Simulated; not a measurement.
# Sr2ZnN2, ωPBEh: a self-consistent calculation at fixed positions

Program: an electronic-structure code (development build), plane waves with its own PAW datasets. The cell is strained, with displaced atoms. It was generated, and needn't be a real material.

## Input

Lengths are in Å, energies in eV and positions fractional. Keys for the starting density, mixing and convergence are left out.

```yaml
crystal:
  lattice:
    - [0.033831, 3.965612, -0.000818]
    - [3.930584, 0.033831, -0.009576]
    - [1.998266, 2.001093, -6.681542]
  atoms:
    - { symbol: Sr, position: [0.298877, 0.348426, 0.346] }
    - { symbol: Sr, position: [0.649808, 0.665901, 0.690532] }
    - { symbol: Zn, position: [0.973459, 0.980382, 0.029602] }
    - { symbol: "N", position: [0.148834, 0.210102, 0.700796] }
    - { symbol: "N", position: [0.894438, 0.881813, 0.297172] }
kpoints:
  mp_grid: { grid: [3, 3, 2], shift: [0, 0, 0] }
magnetization:
  spin_polarized: false
scf:
  occupations: { method: methfessel_paxton, width: 0.0335 }
hamiltonian:
  pseudopotentials: { kind: paw }
  xc: wpbeh
basis:
  ecutwfc: 420
```

## Result

The hybrid ran on the mesh above. Its free energy and density were then corrected to a 5×5×3 mesh, by adding the change that a PBE run showed between the two meshes.

- Free energy: -11180.8158 eV per cell, -2236.1632 eV per atom (its zero depends on the PAW datasets)
- Valence electrons: 42
- k-points at the start of the run: 10
- Spin: not polarised

Electrons near each atom are the smooth valence density's integral over a sphere (radii in Å: Sr 1.40, Zn 1.40, N 1.02). The spheres may overlap, only waves up to 11 Å⁻¹ are summed, and the values aren't ionic charges.

| Atom | Electrons |
|---|---|
| Sr 1 | 8.13 |
| Sr 2 | 8.06 |
| Zn 3 | 11.56 |
| N 4 | 4.65 |
| N 5 | 4.78 |

Long-wave Fourier components of the smooth valence density, as the integral over the cell of the density times exp(-iG·r), in electrons:

| h k l | d, Å | Re | Im |
|---|---|---|---|
| 0 0 1 | 6.676 | 0.14 | -1.14 |
| 1 0 1 | 3.801 | 6.61 | -0.99 |
| 1 0 0 | 3.801 | 9.86 | -0.12 |
| 0 1 1 | 3.775 | 9.09 | -1.22 |
| 0 1 0 | 3.765 | 7.10 | 0.19 |
| 0 0 2 | 3.338 | -4.11 | -1.98 |
| 1 0 2 | 2.961 | 10.5 | -1.49 |
| 1 0 -1 | 2.960 | 10.6 | 6.26 |
| 0 1 2 | 2.953 | 10.8 | -2.84 |
| 0 1 -1 | 2.939 | 10.6 | 5.10 |
| 1 1 1 | 2.816 | 22.6 | -1.83 |
| 1 -1 0 | 2.768 | 22.4 | 2.99 |
| 1 1 2 | 2.598 | 2.44 | 0.54 |
| 1 1 0 | 2.591 | 2.09 | 2.43 |

This state isn't known to be the ground state.
